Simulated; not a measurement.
# Ag6C4Li2, a composed functional: a self-consistent calculation at fixed positions

Program: an electronic-structure code (development build), plane waves with its own PAW datasets. The cell is a known structure type with other elements put in, then strained and with its atoms displaced. It was generated, and needn't be a real material.

## Input

Lengths are in Å, energies in eV and positions fractional. Keys for the starting density, mixing and convergence are left out.

```yaml
crystal:
  lattice:
    - [0.012895, -0.001305, 5.675642]
    - [5.965918, -0.047154, 0.013529]
    - [2.937263, 4.944645, -2.832197]
  atoms:
    - { symbol: Ag, position: [0.464641, 0.985554, 0.484406] }
    - { symbol: Ag, position: [0.947295, 0.034184, 0.453519] }
    - { symbol: Ag, position: [0.998008, 0.483944, 0.518532] }
    - { symbol: Ag, position: [0.501666, 0.470773, 0.490757] }
    - { symbol: C, position: [0.12193, 0.195644, 0.235365] }
    - { symbol: C, position: [0.894687, 0.769214, 0.796338] }
    - { symbol: C, position: [0.399945, 0.416011, 0.836208] }
    - { symbol: C, position: [0.595806, 0.579471, 0.171485] }
    - { symbol: Ag, position: [0.984814, 0.021983, 0.960031] }
    - { symbol: Ag, position: [0.524626, 0.99164, 0.015975] }
    - { symbol: Li, position: [0.229503, 0.50169, 0.984243] }
    - { symbol: Li, position: [0.763296, 0.51754, 0.990025] }
kpoints:
  mp_grid: { grid: [4, 4, 4], shift: [0.5, 0.0, 0.5] }
magnetization:
  spin_polarized: false
scf:
  occupations: { method: fermi_dirac }
  lower_state_search: "off"
hamiltonian:
  pseudopotentials: { kind: paw }
  xc:
    exchange: { pbe: { weight: 1.0, kappa: 1.138, mu: 0.2239 } }
    correlation: lda
basis:
  ecutwfc: 420
```

## Result

- Free energy: -47340.0310 eV per cell, -3945.0026 eV per atom (its zero depends on the PAW datasets)
- Energy extrapolated to zero smearing: -47339.9295 eV per cell
- Valence electrons: 136
- k-points at the start of the run: 32
- Spin: not polarised

Electrons near each atom are the smooth valence density's integral over a sphere (radii in Å: Ag 1.40, C 1.06, Li 1.40). The spheres may overlap, only waves up to 11 Å⁻¹ are summed, and the values aren't ionic charges.

| Atom | Electrons |
|---|---|
| Ag 1 | 18.48 |
| Ag 2 | 18.33 |
| Ag 3 | 18.20 |
| Ag 4 | 18.12 |
| C 5 | 3.86 |
| C 6 | 3.60 |
| C 7 | 3.50 |
| C 8 | 3.55 |
| Ag 9 | 18.13 |
| Ag 10 | 18.17 |
| Li 11 | 3.87 |
| Li 12 | 3.79 |

Long-wave Fourier components of the smooth valence density, as its integral over the cell times exp(-iG·r), in electrons:

| h k l | d, Å | Re | Im |
|---|---|---|---|
| 0 1 0 | 5.150 | 23.0 | -7.59 |
| 0 1 1 | 5.079 | 21.1 | 0.23 |
| 0 0 1 | 4.967 | -22.4 | -2.65 |
| 1 0 -1 | 4.929 | -0.53 | -3.46 |
| 1 0 0 | 4.927 | -0.23 | 5.77 |
| 1 1 0 | 4.121 | -0.35 | -1.14 |
| 1 -1 -1 | 4.103 | 1.79 | 2.48 |
| 1 1 -1 | 3.189 | 7.29 | 3.77 |
| 1 -1 0 | 3.180 | 6.61 | 8.77 |
| 1 1 1 | 3.154 | -7.99 | 2.52 |
| 1 -1 -2 | 3.147 | -7.86 | -9.20 |
| 0 2 1 | 2.983 | -24.5 | -8.81 |
| 0 1 -1 | 2.915 | 21.7 | 8.91 |
| 0 1 2 | 2.876 | 20.3 | 8.13 |

This state isn't known to be the ground state.
